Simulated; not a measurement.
# CsNdRh2, LDA: a self-consistent calculation at fixed positions

Program: an electronic-structure code (development build), plane waves with its own PAW datasets. The cell is a known structure type with other elements put in, at an estimated volume. It was generated, and needn't be a real material.

## Input

Lengths are in Å, energies in eV and positions fractional. Keys for the starting density, mixing and convergence are left out.

```yaml
crystal:
  lattice:
    - [2.041801, 3.536499, 0.0]
    - [-2.041801, 3.536499, 0.0]
    - [-2.041801, 1.17883, 7.829069]
  atoms:
    - { symbol: Cs, position: [0.5, 0.0, 0.5] }
    - { symbol: Nd, position: [0.0, 0.0, 0.0] }
    - { symbol: Rh, position: [0.26809, 0.46382, 0.80427] }
    - { symbol: Rh, position: [0.73191, 0.53618, 0.19573] }
kpoints:
  mp_grid: { grid: [5, 5, 3], shift: [0.0, 0.0, 0.5] }
magnetization:
  spin_polarized: false
scf:
  occupations: { method: cold, width: 0.2476 }
  lower_state_search: "off"
hamiltonian:
  pseudopotentials: { kind: paw }
  xc: lda
basis:
  ecutwfc: 420
```

## Result

- Free energy: -25203.4015 eV per cell, -6300.8504 eV per atom (its zero depends on the PAW datasets)
- Energy extrapolated to zero smearing: -25203.3366 eV per cell
- Valence electrons: 57
- k-points at the start of the run: 24
- Spin: not polarised

Electrons near each atom are the smooth valence density's integral over a sphere (radii in Å: Cs 1.40, Nd 1.40, Rh 1.40). The spheres may overlap, only waves up to 11 Å⁻¹ are summed, and the values aren't ionic charges.

| Atom | Electrons |
|---|---|
| Cs 1 | 6.69 |
| Nd 2 | 11.68 |
| Rh 3 | 16.14 |
| Rh 4 | 16.14 |

Long-wave Fourier components of the smooth valence density, as its integral over the cell times exp(-iG·r), in electrons:

| h k l | d, Å | Re | Im |
|---|---|---|---|
| 0 0 1 | 7.829 | 15.5 | 0.00 |
| 0 0 2 | 3.914 | -6.85 | 0.00 |
| 0 1 1 | 3.497 | 1.10 | 0.00 |
| 1 0 0 | 3.497 | 1.10 | 0.00 |
| 1 1 0 | 3.497 | 1.10 | 0.00 |
| 1 1 1 | 3.386 | -11.7 | 0.00 |
| 0 1 0 | 3.386 | -11.7 | 0.00 |
| 1 0 -1 | 3.386 | -11.7 | 0.00 |
| 1 0 1 | 3.030 | 29.0 | 0.00 |
| 0 1 2 | 3.030 | 29.0 | 0.00 |
| 1 1 -1 | 3.030 | 29.0 | 0.00 |
| 0 1 -1 | 2.825 | -7.62 | 0.00 |
| 1 0 -2 | 2.825 | -7.62 | 0.00 |
| 1 1 2 | 2.825 | -7.62 | 0.00 |

This state isn't known to be the ground state.
